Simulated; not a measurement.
# O8Nb2Tm2, r2SCAN: a self-consistent calculation at fixed positions

Program: an electronic-structure code (development build), plane waves with its own PAW datasets. The cell is a known structure type with other elements put in, at an estimated volume. It was generated, and needn't be a real material.

## Input

Lengths are in Å, energies in eV and positions fractional. Keys for the starting density, mixing and convergence are left out.

```yaml
crystal:
  lattice:
    - [-0.400619, 0.0, 5.003232]
    - [5.337003, 0.0, 0.0]
    - [2.468192, 5.50266, 2.501616]
  atoms:
    - { symbol: O, position: [0.0123, 0.2075, 0.0646] }
    - { symbol: O, position: [0.4231, 0.7279, 0.0646] }
    - { symbol: O, position: [0.9877, 0.7925, 0.9354] }
    - { symbol: O, position: [0.5769, 0.2721, 0.9354] }
    - { symbol: O, position: [0.2838, 0.9447, 0.4136] }
    - { symbol: O, position: [0.8026, 0.6417, 0.4136] }
    - { symbol: O, position: [0.7162, 0.0553, 0.5864] }
    - { symbol: O, position: [0.1974, 0.3583, 0.5864] }
    - { symbol: Nb, position: [0.1461, 0.8961, 0.2078] }
    - { symbol: Nb, position: [0.8539, 0.1039, 0.7922] }
    - { symbol: Tm, position: [0.6207, 0.3707, 0.2586] }
    - { symbol: Tm, position: [0.3793, 0.6293, 0.7414] }
kpoints:
  mp_grid: { grid: [4, 4, 3], shift: [0.5, 0.0, 0.5] }
magnetization:
  spin_polarized: false
scf:
  occupations: { method: fermi_dirac, width: 0.0458 }
  lower_state_search: standard
hamiltonian:
  pseudopotentials: { kind: paw }
  xc: r2scan
basis:
  ecutwfc: 500
```

## Result

- Free energy: -39536.6218 eV per cell, -3294.7185 eV per atom (its zero depends on the PAW datasets)
- Energy extrapolated to zero smearing: -39536.4939 eV per cell
- Valence electrons: 120
- k-points at the start of the run: 24
- Spin: not polarised

Electrons near each atom are the smooth valence density's integral over a sphere (radii in Å: O 0.95, Nb 1.40, Tm 1.40). The spheres may overlap, only waves up to 11 Å⁻¹ are summed, and the values aren't ionic charges.

| Atom | Electrons |
|---|---|
| O 1 | 5.81 |
| O 2 | 5.81 |
| O 3 | 5.81 |
| O 4 | 5.81 |
| O 5 | 5.84 |
| O 6 | 5.84 |
| O 7 | 5.84 |
| O 8 | 5.84 |
| Nb 9 | 12.67 |
| Nb 10 | 12.67 |
| Tm 11 | 20.76 |
| Tm 12 | 20.76 |

Long-wave Fourier components of the smooth valence density, as its integral over the cell times exp(-iG·r), in electrons:

| h k l | d, Å | Re | Im |
|---|---|---|---|
| 0 0 1 | 5.503 | 4.54 | 0.00 |
| 0 1 1 | 4.790 | -6.39 | 0.00 |
| 0 1 0 | 4.790 | -6.39 | 0.00 |
| 1 0 0 | 4.555 | -13.6 | 0.00 |
| 1 0 1 | 4.555 | 13.6 | 0.00 |
| 1 -1 1 | 3.126 | -46.6 | 0.00 |
| 1 -1 -1 | 3.126 | 46.6 | 0.00 |
| 0 1 2 | 3.020 | 12.1 | 0.00 |
| 0 1 -1 | 3.020 | 12.0 | 0.00 |
| 1 0 2 | 2.958 | 5.93 | 0.00 |
| 1 0 -1 | 2.958 | -5.94 | 0.00 |
| 1 1 2 | 2.958 | -43.3 | 0.00 |
| 1 1 0 | 2.958 | 43.3 | 0.00 |
| 0 0 2 | 2.751 | -20.3 | 0.00 |

This state isn't known to be the ground state.
